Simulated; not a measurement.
# Rb4Se6Ge2, PBE: a self-consistent calculation at fixed positions

Program: an electronic-structure code (development build), plane waves with its own PAW datasets. The cell is a slab in vacuum. It was generated, and needn't be a real material.

## Input

Lengths are in Å, energies in eV and positions fractional. Keys for the starting density, mixing and convergence are left out.

```yaml
crystal:
  lattice:
    - [9.124469, 0.0, 0.0]
    - [-2.496439, -7.405003, 0.0]
    - [0.0, 0.0, 22.53240934]
  atoms:
    - { symbol: Rb, position: [0.715476, 0.598225, 0.4758677] }
    - { symbol: Rb, position: [0.181992, 0.598768, 0.3772344] }
    - { symbol: Se, position: [0.58782, 0.853424, 0.39316149] }
    - { symbol: Se, position: [0.338891, 0.288704, 0.45741183] }
    - { symbol: Ge, position: [0.766232, 0.120056, 0.39661943] }
    - { symbol: Ge, position: [0.10573, 0.061418, 0.46338566] }
    - { symbol: Se, position: [0.909537, 0.163975, 0.50979898] }
    - { symbol: Se, position: [0.813036, 0.316503, 0.6227656] }
    - { symbol: Rb, position: [0.477973, 0.987361, 0.53655803] }
    - { symbol: Rb, position: [0.191793, 0.490707, 0.58533238] }
    - { symbol: Se, position: [0.576935, 0.680865, 0.61380192] }
    - { symbol: Se, position: [0.09416, 0.81036, 0.50505171] }
kpoints:
  mp_grid: { grid: [2, 3, 1], shift: [0.0, 0.0, 0.0] }
magnetization:
  spin_polarized: false
scf:
  occupations: { method: gaussian, width: 0.2447 }
  lower_state_search: "off"
hamiltonian:
  pseudopotentials: { kind: paw }
  xc: pbe
efield:
  axis: 3
  dipole_correction: true
basis:
  ecutwfc: 420
```

## Result

- Free energy: -54477.7453 eV per cell, -4539.8121 eV per atom (its zero depends on the PAW datasets)
- Energy extrapolated to zero smearing: -54477.5857 eV per cell
- Valence electrons: 160
- k-points at the start of the run: 4
- Spin: not polarised

Electrons near each atom are the smooth valence density's integral over a sphere (radii in Å: Rb 1.40, Se 1.40, Ge 1.40). The spheres may overlap, only waves up to 11 Å⁻¹ are summed, and the values aren't ionic charges.

| Atom | Electrons |
|---|---|
| Rb 1 | 7.46 |
| Rb 2 | 7.43 |
| Se 3 | 15.10 |
| Se 4 | 15.01 |
| Ge 5 | 12.75 |
| Ge 6 | 13.21 |
| Se 7 | 14.88 |
| Se 8 | 14.63 |
| Rb 9 | 7.45 |
| Rb 10 | 7.45 |
| Se 11 | 14.69 |
| Se 12 | 15.19 |

Long-wave Fourier components of the smooth valence density, as its integral over the cell times exp(-iG·r), in electrons:

| h k l | d, Å | Re | Im |
|---|---|---|---|
| 0 0 1 | 22.532 | -139 | -3.45 |
| 0 0 2 | 11.266 | 85.9 | 8.01 |
| 1 0 0 | 8.646 | 4.82 | 13.3 |
| 1 0 1 | 8.072 | -14.9 | -5.37 |
| 1 0 -1 | 8.072 | -1.09 | -7.82 |
| 0 0 3 | 7.511 | -28.0 | -13.4 |
| 0 1 0 | 7.405 | 15.4 | -6.34 |
| 0 1 1 | 7.035 | -15.4 | -10.6 |
| 0 1 -1 | 7.035 | -18.8 | 24.9 |
| 1 0 2 | 6.859 | 25.3 | -11.6 |
| 1 0 -2 | 6.859 | 6.81 | -7.26 |
| 1 -1 0 | 6.799 | 0.27 | 31.1 |
| 1 -1 1 | 6.509 | 0.61 | -24.7 |
| 1 -1 -1 | 6.509 | -10.3 | -19.0 |

This state isn't known to be the ground state.
